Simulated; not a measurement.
# Au2Lu2, a composed functional: a self-consistent calculation at fixed positions

Program: an electronic-structure code (development build), plane waves with its own PAW datasets. The cell is strained, with displaced atoms. It was generated, and needn't be a real material.

## Input

Lengths are in Å, energies in eV and positions fractional. Keys for the starting density, mixing and convergence are left out.

```yaml
crystal:
  lattice:
    - [3.415682, -0.046339, -3.526819]
    - [-0.108293, 3.516341, -0.061954]
    - [3.50097, -0.170247, 3.612107]
  atoms:
    - { symbol: Au, position: [0.968471, 0.97826, 0.015747] }
    - { symbol: Au, position: [0.49177, 0.018547, 0.492171] }
    - { symbol: Lu, position: [0.019616, 0.49082, 0.533738] }
    - { symbol: Lu, position: [0.509991, 0.559056, 0.050596] }
kpoints:
  mp_grid: { grid: [4, 5, 4], shift: [0.5, 0.0, 0.5] }
magnetization:
  spin_polarized: false
scf:
  occupations: { method: gaussian, width: 0.0736 }
  lower_state_search: "off"
hamiltonian:
  pseudopotentials: { kind: paw }
  xc: { exchange: { pbe: 0.67, slater: 0.33 }, correlation: pbesol }
basis:
  ecutwfc: 420
```

## Result

- Free energy: -55364.4103 eV per cell, -13841.1026 eV per atom (its zero depends on the PAW datasets)
- Energy extrapolated to zero smearing: -55364.4071 eV per cell
- Valence electrons: 88
- k-points at the start of the run: 40
- Spin: not polarised

Electrons near each atom are the smooth valence density's integral over a sphere (radii in Å: Au 1.40, Lu 1.40). The spheres may overlap, only waves up to 11 Å⁻¹ are summed, and the values aren't ionic charges.

| Atom | Electrons |
|---|---|
| Au 1 | 17.96 |
| Au 2 | 17.97 |
| Lu 3 | 22.87 |
| Lu 4 | 22.96 |

Long-wave Fourier components of the smooth valence density, as its integral over the cell times exp(-iG·r), in electrons:

| h k l | d, Å | Re | Im |
|---|---|---|---|
| 0 0 1 | 5.019 | -0.65 | -4.54 |
| 1 0 0 | 4.907 | -0.41 | 1.02 |
| 1 0 -1 | 3.567 | -10.7 | -2.45 |
| 0 1 0 | 3.510 | -9.66 | 5.99 |
| 1 0 1 | 3.453 | -8.53 | 15.7 |
| 0 1 -1 | 2.973 | -0.76 | 10.1 |
| 1 -1 0 | 2.882 | -0.36 | 6.88 |
| 1 1 0 | 2.828 | -2.09 | -1.53 |
| 0 1 1 | 2.788 | 3.56 | 9.09 |
| 1 1 -1 | 2.545 | 49.3 | 3.50 |
| 1 -1 1 | 2.541 | 49.1 | -4.29 |
| 0 0 2 | 2.510 | 45.3 | -16.3 |
| 1 -1 -1 | 2.461 | 45.9 | 11.9 |
| 2 0 0 | 2.453 | 47.5 | -0.91 |

This state isn't known to be the ground state.
